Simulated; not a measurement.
# PbOYb3, a composed functional: a self-consistent calculation at fixed positions

Program: an electronic-structure code (development build), plane waves with its own PAW datasets. The cell is strained, with displaced atoms. It was generated, and needn't be a real material.

## Input

Lengths are in Å, energies in eV and positions fractional. Keys for the starting density, mixing and convergence are left out.

```yaml
crystal:
  lattice:
    - [4.714237, -0.024738, -0.026009]
    - [-0.024738, 4.762271, 0.017269]
    - [-0.026009, 0.017269, 4.774145]
  atoms:
    - { symbol: Pb, position: [0.013589, 0.994272, 0.005413] }
    - { symbol: O, position: [0.483423, 0.499607, 0.497642] }
    - { symbol: Yb, position: [0.005171, 0.502049, 0.489981] }
    - { symbol: Yb, position: [0.492279, 0.00257, 0.494547] }
    - { symbol: Yb, position: [0.520428, 0.508002, 0.995076] }
kpoints:
  mp_grid: { grid: [4, 4, 4], shift: [0.0, 0.0, 0.0] }
magnetization:
  spin_polarized: false
scf:
  occupations: { method: methfessel_paxton, width: 0.0896 }
  lower_state_search: "off"
hamiltonian:
  pseudopotentials: { kind: paw }
  xc: { exchange: { rpw86: 0.46, slater: 0.54 }, correlation: lda }
basis:
  ecutwfc: 420
```

## Result

- Free energy: -53611.2722 eV per cell, -10722.2544 eV per atom (its zero depends on the PAW datasets)
- Energy extrapolated to zero smearing: -53611.2722 eV per cell
- Valence electrons: 92
- k-points at the start of the run: 36
- Spin: not polarised

Electrons near each atom are the smooth valence density's integral over a sphere (radii in Å: Pb 1.40, O 0.95, Yb 1.40). The spheres may overlap, only waves up to 11 Å⁻¹ are summed, and the values aren't ionic charges.

| Atom | Electrons |
|---|---|
| Pb 1 | 12.27 |
| O 2 | 5.71 |
| Yb 3 | 22.23 |
| Yb 4 | 22.21 |
| Yb 5 | 22.20 |

Long-wave Fourier components of the smooth valence density, as its integral over the cell times exp(-iG·r), in electrons:

| h k l | d, Å | Re | Im |
|---|---|---|---|
| 0 0 1 | 4.774 | -14.7 | -1.79 |
| 0 1 0 | 4.762 | -14.7 | 1.33 |
| 1 0 0 | 4.714 | -14.6 | -0.53 |
| 0 1 1 | 3.384 | -4.32 | 1.00 |
| 1 0 -1 | 3.373 | -4.04 | 4.71 |
| 1 -1 0 | 3.368 | -4.41 | -2.69 |
| 0 1 -1 | 3.359 | -4.31 | 1.51 |
| 1 0 1 | 3.336 | -4.39 | 2.19 |
| 1 1 0 | 3.333 | -4.62 | -2.78 |
| 1 -1 -1 | 2.769 | 49.4 | -3.50 |
| 1 1 -1 | 2.736 | 48.8 | -5.45 |
| 1 -1 1 | 2.735 | 49.0 | -0.06 |
| 1 1 1 | 2.729 | 48.9 | -2.05 |
| 0 0 2 | 2.387 | 51.5 | 3.34 |

This state isn't known to be the ground state.
